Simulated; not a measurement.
# Cu2O6C2H4, PBE: a self-consistent calculation at fixed positions

Program: an electronic-structure code (development build), plane waves with its own PAW datasets. The cell is a slab in vacuum. It was generated, and needn't be a real material.

## Input

Lengths are in Å, energies in eV and positions fractional. Keys for the starting density, mixing and convergence are left out.

```yaml
crystal:
  lattice:
    - [5.895227, 0.0, 0.0]
    - [0.141911, 7.591555, 0.0]
    - [0.0, 0.0, 10.867917]
  atoms:
    - { symbol: Cu, position: [0.501901, 0.437917, 0.222368], spin: 1.0 }
    - { symbol: Cu, position: [0.991212, 0.440991, 0.216068], spin: 1.0 }
    - { symbol: O, position: [0.70148, 0.403773, 0.099789] }
    - { symbol: O, position: [0.238451, 0.537561, 0.043586] }
    - { symbol: O, position: [0.433482, 0.165176, 0.200861] }
    - { symbol: O, position: [0.942359, 0.684686, 0.236199] }
    - { symbol: O, position: [0.548318, 0.697994, 0.243357] }
    - { symbol: O, position: [0.039271, 0.161891, 0.186305] }
    - { symbol: C, position: [0.263681, 0.0912, 0.197464] }
    - { symbol: C, position: [0.720465, 0.76052, 0.254324] }
    - { symbol: H, position: [0.244039, 0.942891, 0.193631] }
    - { symbol: H, position: [0.735404, 0.91881, 0.251101] }
    - { symbol: H, position: [0.727906, 0.267407, 0.092497] }
    - { symbol: H, position: [0.253129, 0.665149, 0.059525] }
kpoints:
  mp_grid: { grid: [3, 3, 1], shift: [0.0, 0.5, 0.0] }
magnetization:
  spin_polarized: true
scf:
  occupations: { method: fermi_dirac }
hamiltonian:
  pseudopotentials: { kind: paw }
  xc: pbe
basis:
  ecutwfc: 420
```

## Result

- Free energy: -17211.4520 eV per cell, -1229.3894 eV per atom (its zero depends on the PAW datasets)
- Energy extrapolated to zero smearing: -17211.3904 eV per cell
- Valence electrons: 86
- k-points at the start of the run: 5
- Spin: collinear
- Total spin moment of the cell: about 2.0 μB

Electrons near each atom are the smooth valence density's integral over a sphere (radii in Å: Cu 1.40, O 0.95, C 1.06, H 0.66). The spheres may overlap, only waves up to 11 Å⁻¹ are summed, and the values aren't ionic charges. The spin moments are the program's own, from other spheres that don't overlap.

| Atom | Electrons | Spin moment, μB |
|---|---|---|
| Cu 1 | 18.71 | 0.40 |
| Cu 2 | 18.42 | 0.43 |
| O 3 | 5.72 | 0.15 |
| O 4 | 5.59 | 0.19 |
| O 5 | 6.09 | 0.01 |
| O 6 | 5.72 | 0.07 |
| O 7 | 6.14 | 0.01 |
| O 8 | 5.69 | 0.04 |
| C 9 | 5.45 | 0.00 |
| C 10 | 5.49 | 0.00 |
| H 11 | 0.82 | 0.00 |
| H 12 | 0.74 | 0.01 |
| H 13 | 0.87 | 0.00 |
| H 14 | 1.01 | 0.00 |

Long-wave Fourier components of the smooth valence density, as its integral over the cell times exp(-iG·r), in electrons:

| h k l | d, Å | Re | Im |
|---|---|---|---|
| 0 0 1 | 10.868 | 25.7 | -74.0 |
| 0 1 0 | 7.592 | -37.7 | -12.1 |
| 0 1 1 | 6.223 | -23.8 | 23.3 |
| 0 1 -1 | 6.223 | -2.39 | -37.6 |
| 1 0 0 | 5.894 | -1.89 | 0.83 |
| 0 0 2 | 5.434 | -50.9 | -33.2 |
| 1 0 1 | 5.181 | 3.59 | -1.50 |
| 1 0 -1 | 5.181 | -2.90 | -5.00 |
| 1 1 0 | 4.698 | -4.44 | -4.56 |
| 1 -1 0 | 4.614 | 5.38 | -5.64 |
| 0 1 2 | 4.419 | 5.70 | 20.1 |
| 0 1 -2 | 4.419 | 30.9 | -7.26 |
| 1 1 1 | 4.313 | -3.29 | 7.44 |
| 1 1 -1 | 4.313 | 10.0 | -6.49 |

This state isn't known to be the ground state.
